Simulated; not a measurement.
# Au2InLu, a composed functional: a self-consistent calculation at fixed positions

Program: an electronic-structure code (development build), plane waves with its own PAW datasets. The cell is strained, with displaced atoms. It was generated, and needn't be a real material.

## Input

Lengths are in Å, energies in eV and positions fractional. Keys for the starting density, mixing and convergence are left out.

```yaml
crystal:
  lattice:
    - [0.012263, 3.461248, 3.44546]
    - [3.543845, -0.03703, 3.494753]
    - [3.517279, 3.483975, -0.010465]
  atoms:
    - { symbol: Au, position: [0.26536, 0.221012, 0.264492] }
    - { symbol: Au, position: [0.737006, 0.763828, 0.764411] }
    - { symbol: In, position: [0.028967, 0.972413, 0.982942] }
    - { symbol: Lu, position: [0.485458, 0.493566, 0.520869] }
kpoints:
  mp_grid: { grid: [3, 3, 3], shift: [0, 0, 0] }
magnetization:
  spin_polarized: false
scf:
  occupations: { method: fermi_dirac, width: 0.0358 }
hamiltonian:
  pseudopotentials: { kind: paw }
  xc:
    exchange: pbe
    correlation: pbe
    exx: { coeff: 0.235, omega: 0.199 }
basis:
  ecutwfc: 420
```

## Result

The hybrid ran on the mesh above. Its free energy and density were then corrected to a 5×5×5 mesh, by adding the change that a PBE run showed between the two meshes.

- Free energy: -46640.5264 eV per cell, -11660.1316 eV per atom (its zero depends on the PAW datasets)
- Valence electrons: 76
- k-points at the start of the run: 14
- Spin: not polarised

Electrons near each atom are the smooth valence density's integral over a sphere (radii in Å: Au 1.40, In 1.40, Lu 1.40). The spheres may overlap, only waves up to 11 Å⁻¹ are summed, and the values aren't ionic charges.

| Atom | Electrons |
|---|---|
| Au 1 | 17.88 |
| Au 2 | 17.89 |
| In 3 | 11.43 |
| Lu 4 | 22.77 |

Long-wave Fourier components of the smooth valence density, as its integral over the cell times exp(-iG·r), in electrons:

| h k l | d, Å | Re | Im |
|---|---|---|---|
| 0 1 0 | 4.081 | -6.66 | 1.01 |
| 0 0 1 | 4.040 | -10.3 | 3.59 |
| 1 1 1 | 4.024 | -11.7 | 0.97 |
| 1 0 0 | 4.005 | -13.0 | -3.47 |
| 0 1 1 | 3.524 | 0.44 | 1.82 |
| 1 0 1 | 3.491 | 0.79 | 1.22 |
| 1 1 0 | 3.475 | 0.50 | 1.31 |
| 1 2 1 | 2.488 | 40.1 | 2.23 |
| 1 -1 0 | 2.485 | 39.7 | -2.43 |
| 0 1 -1 | 2.484 | 40.0 | 5.62 |
| 1 1 2 | 2.475 | 40.0 | -3.40 |
| 1 0 -1 | 2.461 | 39.4 | 3.14 |
| 2 1 1 | 2.442 | 39.8 | -0.23 |
| 0 2 1 | 2.133 | -12.8 | 2.94 |

This state isn't known to be the ground state.
